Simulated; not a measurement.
# O4Cl2Cd2Bi2, r2SCAN: a self-consistent calculation at fixed positions

Program: an electronic-structure code (development build), plane waves with its own PAW datasets. The cell matches entry 2012362 of the Crystallography Open Database, at 1.048 times its volume per atom.

## Input

Lengths are in Å, energies in eV and positions fractional. Keys for the starting density, mixing and convergence are left out.

```yaml
crystal:
  lattice:
    - [7.708333, 0.0, 0.0]
    - [0.0, 4.20546, 0.0]
    - [-1.230298, 0.0, 6.031452]
  atoms:
    - { symbol: O, position: [0.864, 0.25, 0.513] }
    - { symbol: O, position: [0.136, 0.75, 0.487] }
    - { symbol: O, position: [0.4, 0.25, 0.555] }
    - { symbol: O, position: [0.6, 0.75, 0.445] }
    - { symbol: Cl, position: [0.8182, 0.75, 0.036] }
    - { symbol: Cl, position: [0.1818, 0.25, 0.964] }
    - { symbol: Cd, position: [0.9092, 0.75, 0.6637] }
    - { symbol: Cd, position: [0.0908, 0.25, 0.3363] }
    - { symbol: Bi, position: [0.5954, 0.25, 0.3101] }
    - { symbol: Bi, position: [0.4046, 0.75, 0.6899] }
kpoints:
  mp_grid: { grid: [3, 4, 3], shift: [0.5, 0.5, 0.5] }
magnetization:
  spin_polarized: false
scf:
  occupations: { method: fermi_dirac, width: 0.0581 }
  lower_state_search: "off"
hamiltonian:
  pseudopotentials: { kind: paw }
  xc: r2scan
basis:
  ecutwfc: 500
```

## Result

- Free energy: -45802.9632 eV per cell, -4580.2963 eV per atom (its zero depends on the PAW datasets)
- Energy extrapolated to zero smearing: -45802.9632 eV per cell
- Valence electrons: 108
- k-points at the start of the run: 10
- Spin: not polarised

Electrons near each atom are the smooth valence density's integral over a sphere (radii in Å: O 0.95, Cl 1.28, Cd 1.40, Bi 1.40). The spheres may overlap, only waves up to 11 Å⁻¹ are summed, and the values aren't ionic charges.

| Atom | Electrons |
|---|---|
| O 1 | 5.65 |
| O 2 | 5.65 |
| O 3 | 5.67 |
| O 4 | 5.67 |
| Cl 5 | 6.22 |
| Cl 6 | 6.22 |
| Cd 7 | 18.62 |
| Cd 8 | 18.62 |
| Bi 9 | 12.67 |
| Bi 10 | 12.67 |

Long-wave Fourier components of the smooth valence density, as the integral over the cell of the density times exp(-iG·r), in electrons:

| h k l | d, Å | Re | Im |
|---|---|---|---|
| 1 0 0 | 7.553 | 13.0 | 0.00 |
| 0 0 1 | 6.032 | -37.7 | 0.00 |
| 1 0 -1 | 5.253 | -2.21 | 0.00 |
| 1 0 1 | 4.312 | -2.92 | 0.00 |
| 2 0 0 | 3.776 | 15.4 | 0.00 |
| 1 1 0 | 3.674 | -12.2 | 0.00 |
| 1 -1 0 | 3.674 | 12.2 | 0.00 |
| 2 0 -1 | 3.534 | 25.5 | 0.00 |
| 0 1 1 | 3.450 | -35.6 | 0.00 |
| 0 1 -1 | 3.450 | 35.6 | 0.00 |
| 1 1 -1 | 3.283 | 4.15 | 0.00 |
| 1 -1 -1 | 3.283 | -4.15 | 0.00 |
| 1 0 -2 | 3.016 | -5.53 | 0.00 |
| 0 0 2 | 3.016 | -1.80 | 0.00 |

This state isn't known to be the ground state.
